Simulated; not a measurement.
# Au2Bi4, RPBE: a self-consistent calculation at fixed positions

Program: an electronic-structure code (development build), plane waves with its own PAW datasets. The cell is a known structure type with other elements put in, at an estimated volume. It was generated, and needn't be a real material.

## Input

Lengths are in Å, energies in eV and positions fractional. Keys for the starting density, mixing and convergence are left out.

```yaml
crystal:
  lattice:
    - [0.0, 0.0, 5.683869]
    - [3.680819, -3.680819, 2.841934]
    - [3.680819, 3.680819, -2.841934]
  atoms:
    - { symbol: Au, position: [0.25, 0.0, 0.0] }
    - { symbol: Au, position: [0.75, 0.0, 0.0] }
    - { symbol: Bi, position: [0.667, 0.5, 0.834] }
    - { symbol: Bi, position: [0.167, 0.166, 0.5] }
    - { symbol: Bi, position: [0.333, 0.5, 0.166] }
    - { symbol: Bi, position: [0.833, 0.834, 0.5] }
kpoints:
  mp_grid: { grid: [4, 4, 4], shift: [0.0, 0.5, 0.5] }
magnetization:
  spin_polarized: false
scf:
  occupations: { method: fermi_dirac, width: 0.0284 }
  lower_state_search: "off"
hamiltonian:
  pseudopotentials: { kind: paw }
  xc: rpbe
basis:
  ecutwfc: 420
```

## Result

- Free energy: -75975.0170 eV per cell, -12662.5028 eV per atom (its zero depends on the PAW datasets)
- Energy extrapolated to zero smearing: -75975.0145 eV per cell
- Valence electrons: 98
- k-points at the start of the run: 11
- Spin: not polarised

Electrons near each atom are the smooth valence density's integral over a sphere (radii in Å: Au 1.40, Bi 1.40). The spheres may overlap, only waves up to 11 Å⁻¹ are summed, and the values aren't ionic charges.

| Atom | Electrons |
|---|---|
| Au 1 | 17.87 |
| Au 2 | 17.87 |
| Bi 3 | 12.75 |
| Bi 4 | 12.75 |
| Bi 5 | 12.75 |
| Bi 6 | 12.75 |

Long-wave Fourier components of the smooth valence density, as its integral over the cell times exp(-iG·r), in electrons:

| h k l | d, Å | Re | Im |
|---|---|---|---|
| 0 1 0 | 5.205 | 20.3 | 0.00 |
| 0 0 1 | 5.205 | 20.3 | 0.00 |
| 0 1 1 | 3.681 | 8.13 | 0.00 |
| 0 1 -1 | 3.681 | 8.13 | 0.00 |
| 1 2 0 | 2.849 | -22.2 | 0.00 |
| 1 2 -1 | 2.849 | 22.2 | 0.00 |
| 1 0 -2 | 2.849 | 22.2 | 0.00 |
| 1 1 1 | 2.849 | 22.2 | 0.00 |
| 1 1 -2 | 2.849 | -22.2 | 0.00 |
| 1 0 1 | 2.849 | -22.2 | 0.00 |
| 1 -1 0 | 2.849 | 22.2 | 0.00 |
| 1 -1 -1 | 2.849 | -22.2 | 0.00 |
| 2 1 -1 | 2.842 | 7.25 | 0.00 |
| 0 2 0 | 2.603 | 27.1 | 0.00 |

This state isn't known to be the ground state.
